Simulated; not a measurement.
# Li2Be2B2O6, PBE: a self-consistent calculation at fixed positions

Program: an electronic-structure code (development build), plane waves with its own PAW datasets. The cell is strained, with displaced atoms. It was generated, and needn't be a real material.

## Input

Lengths are in Å, energies in eV and positions fractional. Keys for the starting density, mixing and convergence are left out.

```yaml
crystal:
  lattice:
    - [4.628517, -0.012513, -0.016082]
    - [2.260537, 4.129502, 0.00575]
    - [1.79854, 1.518041, 5.374404]
  atoms:
    - { symbol: Li, position: [0.745837, 0.136815, 0.167811] }
    - { symbol: Li, position: [0.252965, 0.865885, 0.845548] }
    - { symbol: Be, position: [0.352792, 0.729216, 0.336464] }
    - { symbol: Be, position: [0.652925, 0.260621, 0.661704] }
    - { symbol: B, position: [0.064157, 0.40329, 0.267196] }
    - { symbol: B, position: [0.934982, 0.603148, 0.728973] }
    - { symbol: O, position: [0.122493, 0.699288, 0.210129] }
    - { symbol: O, position: [0.885759, 0.316011, 0.790866] }
    - { symbol: O, position: [0.33635, 0.094961, 0.257815] }
    - { symbol: O, position: [0.668195, 0.891761, 0.74328] }
    - { symbol: O, position: [0.256649, 0.580557, 0.665919] }
    - { symbol: O, position: [0.743632, 0.41183, 0.342419] }
kpoints:
  mp_grid: { grid: [5, 5, 4], shift: [0.5, 0.0, 0.5] }
magnetization:
  spin_polarized: false
scf:
  occupations: { method: fermi_dirac }
  lower_state_search: "off"
hamiltonian:
  pseudopotentials: { kind: paw }
  xc: pbe
basis:
  ecutwfc: 420
```

## Result

- Free energy: -4326.3113 eV per cell, -360.5259 eV per atom (its zero depends on the PAW datasets)
- Energy extrapolated to zero smearing: -4326.3113 eV per cell
- Valence electrons: 52
- k-points at the start of the run: 50
- Spin: not polarised

Electrons near each atom are the smooth valence density's integral over a sphere (radii in Å: Li 1.40, Be 1.31, B 1.15, O 0.95). The spheres may overlap, only waves up to 11 Å⁻¹ are summed, and the values aren't ionic charges.

| Atom | Electrons |
|---|---|
| Li 1 | 3.74 |
| Li 2 | 3.73 |
| Be 3 | 4.40 |
| Be 4 | 4.03 |
| B 5 | 4.87 |
| B 6 | 5.50 |
| O 7 | 5.93 |
| O 8 | 5.95 |
| O 9 | 5.92 |
| O 10 | 5.98 |
| O 11 | 5.96 |
| O 12 | 5.96 |

Long-wave Fourier components of the smooth valence density, as its integral over the cell times exp(-iG·r), in electrons:

| h k l | d, Å | Re | Im |
|---|---|---|---|
| 0 0 1 | 5.376 | -2.81 | 0.07 |
| 1 0 0 | 4.019 | 3.87 | -0.11 |
| 0 1 0 | 3.976 | -4.20 | 0.35 |
| 1 1 1 | 3.824 | -1.27 | -1.08 |
| 0 1 1 | 3.724 | 0.76 | -0.59 |
| 1 1 0 | 3.687 | 1.31 | -0.36 |
| 1 0 1 | 3.482 | -2.95 | -0.06 |
| 1 0 -1 | 3.008 | 6.60 | -0.65 |
| 0 1 -1 | 2.844 | 8.32 | 1.07 |
| 1 1 2 | 2.748 | 16.8 | -0.13 |
| 0 0 2 | 2.688 | -23.4 | 0.39 |
| 1 1 -1 | 2.599 | 0.41 | 0.75 |
| 0 1 2 | 2.581 | 4.77 | -0.48 |
| 1 0 2 | 2.409 | -7.47 | 0.21 |

This state isn't known to be the ground state.
